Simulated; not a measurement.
# TlCl, PBE: a self-consistent calculation at fixed positions

Program: an electronic-structure code (development build), plane waves with its own PAW datasets. The cell matches entry 1011364 of the Crystallography Open Database, at 1.053 times its volume per atom.

## Input

Lengths are in Å, energies in eV and positions fractional. Keys for the starting density, mixing and convergence are left out.

```yaml
crystal:
  lattice:
    - [3.896847, 0.0, 0.0]
    - [0.0, 3.896847, 0.0]
    - [0.0, 0.0, 3.896847]
  atoms:
    - { symbol: Tl, position: [0.0, 0.0, 0.0] }
    - { symbol: Cl, position: [0.5, 0.5, 0.5] }
kpoints:
  mp_grid: { grid: [5, 5, 5], shift: [0.0, 0.0, 0.0] }
magnetization:
  spin_polarized: false
scf:
  occupations: { method: fermi_dirac }
  lower_state_search: "off"
hamiltonian:
  pseudopotentials: { kind: paw }
  xc: pbe
basis:
  ecutwfc: 420
```

## Result

- Free energy: -12525.6100 eV per cell, -6262.8050 eV per atom (its zero depends on the PAW datasets)
- Energy extrapolated to zero smearing: -12525.6100 eV per cell
- Valence electrons: 20
- k-points at the start of the run: 10
- Spin: not polarised

Electrons near each atom are the smooth valence density's integral over a sphere (radii in Å: Tl 1.40, Cl 1.28). The spheres may overlap, only waves up to 11 Å⁻¹ are summed, and the values aren't ionic charges.

| Atom | Electrons |
|---|---|
| Tl 1 | 11.10 |
| Cl 2 | 6.16 |

Long-wave Fourier components of the smooth valence density, as its integral over the cell times exp(-iG·r), in electrons:

| h k l | d, Å | Re | Im |
|---|---|---|---|
| 0 0 1 | 3.897 | 3.89 | 0.00 |
| 0 1 0 | 3.897 | 3.89 | 0.00 |
| 1 0 0 | 3.897 | 3.89 | 0.00 |
| 0 1 1 | 2.756 | 9.38 | 0.00 |
| 0 1 -1 | 2.756 | 9.38 | 0.00 |
| 1 0 1 | 2.756 | 9.38 | 0.00 |
| 1 0 -1 | 2.756 | 9.38 | 0.00 |
| 1 1 0 | 2.756 | 9.38 | 0.00 |
| 1 -1 0 | 2.756 | 9.38 | 0.00 |
| 1 1 1 | 2.250 | 2.83 | 0.00 |
| 1 1 -1 | 2.250 | 2.83 | 0.00 |
| 1 -1 1 | 2.250 | 2.83 | 0.00 |
| 1 -1 -1 | 2.250 | 2.83 | 0.00 |
| 0 0 2 | 1.948 | 4.88 | 0.00 |

This state isn't known to be the ground state.
